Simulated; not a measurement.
# Ca3Li3Pb3, PBE: a self-consistent calculation at fixed positions

Program: an electronic-structure code (development build), plane waves with its own PAW datasets. The cell is strained, with displaced atoms. It was generated, and needn't be a real material.

## Input

Lengths are in Å, energies in eV and positions fractional. Keys for the starting density, mixing and convergence are left out.

```yaml
crystal:
  lattice:
    - [2.602849, 4.461344, -0.050151]
    - [-2.648203, 4.487529, -0.039658]
    - [-0.023376, -0.115517, 10.577707]
  atoms:
    - { symbol: Ca, position: [0.023693, 0.968266, 0.336573] }
    - { symbol: Ca, position: [0.990046, 0.014865, 0.671652] }
    - { symbol: Ca, position: [0.012942, 0.018255, 0.997659] }
    - { symbol: Li, position: [0.687903, 0.624169, 0.219182] }
    - { symbol: Li, position: [0.644476, 0.668259, 0.784281] }
    - { symbol: Li, position: [0.364822, 0.320713, 0.510069] }
    - { symbol: Pb, position: [0.322153, 0.328831, 0.153035] }
    - { symbol: Pb, position: [0.386301, 0.282407, 0.831283] }
    - { symbol: Pb, position: [0.661836, 0.67217, 0.50242] }
kpoints:
  mp_grid: { grid: [4, 4, 2], shift: [0.5, 0.0, 0.5] }
magnetization:
  spin_polarized: false
scf:
  occupations: { method: fermi_dirac }
  lower_state_search: "off"
hamiltonian:
  pseudopotentials: { kind: paw }
  xc: pbe
basis:
  ecutwfc: 420
```

## Result

- Free energy: -41787.7461 eV per cell, -4643.0829 eV per atom (its zero depends on the PAW datasets)
- Energy extrapolated to zero smearing: -41787.6839 eV per cell
- Valence electrons: 81
- k-points at the start of the run: 16
- Spin: not polarised

Electrons near each atom are the smooth valence density's integral over a sphere (radii in Å: Ca 1.40, Li 1.40, Pb 1.40). The spheres may overlap, only waves up to 11 Å⁻¹ are summed, and the values aren't ionic charges.

| Atom | Electrons |
|---|---|
| Ca 1 | 8.38 |
| Ca 2 | 8.41 |
| Ca 3 | 8.38 |
| Li 4 | 2.57 |
| Li 5 | 2.61 |
| Li 6 | 2.55 |
| Pb 7 | 12.07 |
| Pb 8 | 12.10 |
| Pb 9 | 12.12 |

Long-wave Fourier components of the smooth valence density, as its integral over the cell times exp(-iG·r), in electrons:

| h k l | d, Å | Re | Im |
|---|---|---|---|
| 0 0 1 | 10.576 | -0.79 | 1.44 |
| 0 0 2 | 5.288 | -0.72 | -0.89 |
| 0 1 0 | 4.549 | 6.04 | -8.70 |
| 1 0 0 | 4.509 | 0.11 | -6.29 |
| 1 1 0 | 4.473 | 2.71 | 5.05 |
| 0 1 -1 | 4.189 | -1.22 | -20.0 |
| 1 0 -1 | 4.169 | 2.81 | -11.3 |
| 0 1 1 | 4.168 | 4.27 | -14.3 |
| 1 1 -1 | 4.152 | 0.22 | 12.5 |
| 1 0 1 | 4.126 | -2.44 | -17.7 |
| 1 1 1 | 4.089 | -0.65 | 13.6 |
| 0 0 3 | 3.525 | -11.6 | -2.43 |
| 0 1 -2 | 3.460 | 1.21 | 5.89 |
| 1 0 -2 | 3.455 | 1.81 | 9.51 |

This state isn't known to be the ground state.
